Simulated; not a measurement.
# As4Se6, a composed functional: a self-consistent calculation at fixed positions

Program: an electronic-structure code (development build), plane waves with its own PAW datasets. The cell is a known structure type with other elements put in, at an estimated volume. It was generated, and needn't be a real material.

## Input

Lengths are in Å, energies in eV and positions fractional. Keys for the starting density, mixing and convergence are left out.

```yaml
crystal:
  lattice:
    - [0.0, 3.804025, 0.0]
    - [6.787703, -1.902012, 0.0]
    - [0.837311, 0.0, -9.3085]
  atoms:
    - { symbol: As, position: [0.61211, 0.22422, 0.55831] }
    - { symbol: As, position: [0.38789, 0.77578, 0.44169] }
    - { symbol: As, position: [0.20338, 0.40676, 0.85871] }
    - { symbol: As, position: [0.79662, 0.59324, 0.14129] }
    - { symbol: Se, position: [0.02929, 0.05858, 0.71286] }
    - { symbol: Se, position: [0.97071, 0.94142, 0.28714] }
    - { symbol: Se, position: [0.77848, 0.55696, 0.66021] }
    - { symbol: Se, position: [0.22152, 0.44304, 0.33979] }
    - { symbol: Se, position: [0.37395, 0.7479, 0.9647] }
    - { symbol: Se, position: [0.62605, 0.2521, 0.0353] }
kpoints:
  mp_grid: { grid: [5, 3, 2], shift: [0.0, 0.0, 0.0] }
magnetization:
  spin_polarized: false
scf:
  occupations: { method: methfessel_paxton, width: 0.0656 }
  lower_state_search: "off"
hamiltonian:
  pseudopotentials: { kind: paw }
  xc: { exchange: r2scan, correlation: pbe }
basis:
  ecutwfc: 500
```

## Result

- Free energy: -52322.1094 eV per cell, -5232.2109 eV per atom (its zero depends on the PAW datasets)
- Energy extrapolated to zero smearing: -52322.1094 eV per cell
- Valence electrons: 156
- k-points at the start of the run: 16
- Spin: not polarised

Electrons near each atom are the smooth valence density's integral over a sphere (radii in Å: As 1.40, Se 1.40). The spheres may overlap, only waves up to 11 Å⁻¹ are summed, and the values aren't ionic charges.

| Atom | Electrons |
|---|---|
| As 1 | 13.79 |
| As 2 | 13.79 |
| As 3 | 13.75 |
| As 4 | 13.75 |
| Se 5 | 14.93 |
| Se 6 | 14.93 |
| Se 7 | 14.96 |
| Se 8 | 14.96 |
| Se 9 | 14.95 |
| Se 10 | 14.95 |

Long-wave Fourier components of the smooth valence density, as the integral over the cell of the density times exp(-iG·r), in electrons:

| h k l | d, Å | Re | Im |
|---|---|---|---|
| 0 0 1 | 9.309 | -2.18 | 0.00 |
| 0 1 0 | 6.760 | -18.7 | 0.00 |
| 0 1 1 | 5.719 | 5.76 | 0.00 |
| 0 1 -1 | 5.251 | -25.0 | 0.00 |
| 0 0 2 | 4.654 | 2.12 | 0.00 |
| 0 1 2 | 4.005 | -14.0 | 0.00 |
| 0 1 -2 | 3.683 | 4.98 | 0.00 |
| 1 0 0 | 3.662 | 0.65 | 0.00 |
| 1 -1 0 | 3.662 | 0.65 | 0.00 |
| 1 0 1 | 3.436 | -5.07 | 0.00 |
| 1 -1 -1 | 3.436 | -5.07 | 0.00 |
| 0 2 0 | 3.380 | -0.39 | 0.00 |
| 1 0 -1 | 3.380 | -3.81 | 0.00 |
| 1 -1 1 | 3.380 | -3.81 | 0.00 |

This state isn't known to be the ground state.
